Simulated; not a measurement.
# Bi4Cd2, a composed functional: a self-consistent calculation at fixed positions

Program: an electronic-structure code (development build), plane waves with its own PAW datasets. The cell is a known structure type with other elements put in, then strained and with its atoms displaced. It was generated, and needn't be a real material.

## Input

Lengths are in Å, energies in eV and positions fractional. Keys for the starting density, mixing and convergence are left out.

```yaml
crystal:
  lattice:
    - [4.507244, 0.025724, -0.009415]
    - [0.025724, 4.408998, -0.084487]
    - [-0.019488, -0.174879, 8.871536]
  atoms:
    - { symbol: Bi, position: [0.93916, 0.023697, 0.989321] }
    - { symbol: Bi, position: [0.529858, 0.511819, 0.004198] }
    - { symbol: Bi, position: [0.479582, 0.982808, 0.611053] }
    - { symbol: Bi, position: [0.013869, 0.496568, 0.375047] }
    - { symbol: Cd, position: [0.525833, 0.967092, 0.281174] }
    - { symbol: Cd, position: [0.988496, 0.466945, 0.712627] }
kpoints:
  mp_grid: { grid: [4, 4, 2], shift: [0.0, 0.0, 0.0] }
magnetization:
  spin_polarized: false
scf:
  occupations: { method: fermi_dirac }
  lower_state_search: "off"
hamiltonian:
  pseudopotentials: { kind: paw }
  xc: { exchange: rpbe, correlation: pbe }
basis:
  ecutwfc: 420
```

## Result

- Free energy: -66172.4902 eV per cell, -11028.7484 eV per atom (its zero depends on the PAW datasets)
- Energy extrapolated to zero smearing: -66172.4367 eV per cell
- Valence electrons: 100
- k-points at the start of the run: 20
- Spin: not polarised

Electrons near each atom are the smooth valence density's integral over a sphere (radii in Å: Bi 1.40, Cd 1.40). The spheres may overlap, only waves up to 11 Å⁻¹ are summed, and the values aren't ionic charges.

| Atom | Electrons |
|---|---|
| Bi 1 | 12.88 |
| Bi 2 | 12.88 |
| Bi 3 | 12.74 |
| Bi 4 | 12.74 |
| Cd 5 | 18.70 |
| Cd 6 | 18.67 |

Long-wave Fourier components of the smooth valence density, as its integral over the cell times exp(-iG·r), in electrons:

| h k l | d, Å | Re | Im |
|---|---|---|---|
| 0 0 1 | 8.867 | -0.92 | -0.48 |
| 1 0 0 | 4.507 | -0.37 | 7.60 |
| 0 0 2 | 4.433 | -6.27 | -0.11 |
| 0 1 0 | 4.406 | -0.15 | 0.13 |
| 1 0 -1 | 4.024 | -2.04 | -11.2 |
| 1 0 1 | 4.011 | 0.76 | 24.3 |
| 0 1 -1 | 4.008 | -5.67 | 14.2 |
| 0 1 1 | 3.886 | 5.46 | -16.7 |
| 0 1 -2 | 3.188 | 2.00 | 3.02 |
| 1 1 0 | 3.169 | -27.5 | -6.12 |
| 1 0 -2 | 3.167 | -0.57 | -4.80 |
| 1 0 2 | 3.154 | -2.68 | 7.73 |
| 1 -1 0 | 3.133 | -27.6 | 10.9 |
| 0 1 2 | 3.066 | -0.30 | -3.79 |

This state isn't known to be the ground state.
